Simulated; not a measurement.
# Sn2Cd2S8Li4, r2SCAN: a self-consistent calculation at fixed positions

Program: an electronic-structure code (development build), plane waves with its own PAW datasets. The cell is strained, with displaced atoms. It was generated, and needn't be a real material.

## Input

Lengths are in Å, energies in eV and positions fractional. Keys for the starting density, mixing and convergence are left out.

```yaml
crystal:
  lattice:
    - [8.028974, -0.004055, 0.014088]
    - [-0.003551, 7.06003, 0.003952]
    - [0.01149, 0.00368, 6.560653]
  atoms:
    - { symbol: Sn, position: [0.504102, 0.145193, 0.810954] }
    - { symbol: Sn, position: [0.023398, 0.836674, 0.294938] }
    - { symbol: Cd, position: [0.500845, 0.832656, 0.277647] }
    - { symbol: Cd, position: [0.998413, 0.162173, 0.790431] }
    - { symbol: S, position: [0.502967, 0.184295, 0.1944] }
    - { symbol: S, position: [0.020701, 0.809074, 0.707444] }
    - { symbol: S, position: [0.499479, 0.844345, 0.685149] }
    - { symbol: S, position: [0.997075, 0.161611, 0.161296] }
    - { symbol: S, position: [0.242941, 0.340985, 0.693438] }
    - { symbol: S, position: [0.253018, 0.648628, 0.170266] }
    - { symbol: S, position: [0.725825, 0.333116, 0.608439] }
    - { symbol: S, position: [0.731438, 0.68957, 0.178551] }
    - { symbol: Li, position: [0.242097, 0.344755, 0.329301] }
    - { symbol: Li, position: [0.253054, 0.675203, 0.784748] }
    - { symbol: Li, position: [0.742035, 0.325448, 0.314592] }
    - { symbol: Li, position: [0.720827, 0.666847, 0.837872] }
kpoints:
  mp_grid: { grid: [3, 3, 3], shift: [0.0, 0.0, 0.5] }
magnetization:
  spin_polarized: false
scf:
  occupations: { method: fermi_dirac }
  lower_state_search: "off"
hamiltonian:
  pseudopotentials: { kind: paw }
  xc: r2scan
basis:
  ecutwfc: 500
```

## Result

- Free energy: -36693.8403 eV per cell, -2293.3650 eV per atom (its zero depends on the PAW datasets)
- Energy extrapolated to zero smearing: -36693.8401 eV per cell
- Valence electrons: 128
- k-points at the start of the run: 14
- Spin: not polarised

Electrons near each atom are the smooth valence density's integral over a sphere (radii in Å: Sn 1.40, Cd 1.40, S 1.32, Li 1.40). The spheres may overlap, only waves up to 11 Å⁻¹ are summed, and the values aren't ionic charges.

| Atom | Electrons |
|---|---|
| Sn 1 | 12.20 |
| Sn 2 | 12.08 |
| Cd 3 | 18.93 |
| Cd 4 | 18.77 |
| S 5 | 5.32 |
| S 6 | 5.27 |
| S 7 | 5.45 |
| S 8 | 5.35 |
| S 9 | 5.35 |
| S 10 | 5.37 |
| S 11 | 5.32 |
| S 12 | 5.46 |
| Li 13 | 2.79 |
| Li 14 | 3.08 |
| Li 15 | 3.37 |
| Li 16 | 2.79 |

Long-wave Fourier components of the smooth valence density, as the integral over the cell of the density times exp(-iG·r), in electrons:

| h k l | d, Å | Re | Im |
|---|---|---|---|
| 1 0 0 | 8.029 | -2.02 | -1.85 |
| 0 1 0 | 7.060 | 26.6 | 1.24 |
| 0 0 1 | 6.561 | 2.16 | -1.13 |
| 1 -1 0 | 5.304 | -2.40 | 11.8 |
| 1 1 0 | 5.299 | 1.92 | -10.2 |
| 1 0 1 | 5.089 | 2.40 | 12.6 |
| 1 0 -1 | 5.072 | 0.58 | -13.6 |
| 0 1 1 | 4.809 | 38.8 | -5.31 |
| 0 1 -1 | 4.803 | -32.9 | -8.23 |
| 1 1 1 | 4.129 | -2.11 | 3.26 |
| 1 -1 1 | 4.128 | 2.51 | 7.63 |
| 1 -1 -1 | 4.122 | 3.74 | -2.66 |
| 1 1 -1 | 4.116 | -1.05 | -3.85 |
| 2 0 0 | 4.014 | 42.0 | -7.63 |

This state isn't known to be the ground state.
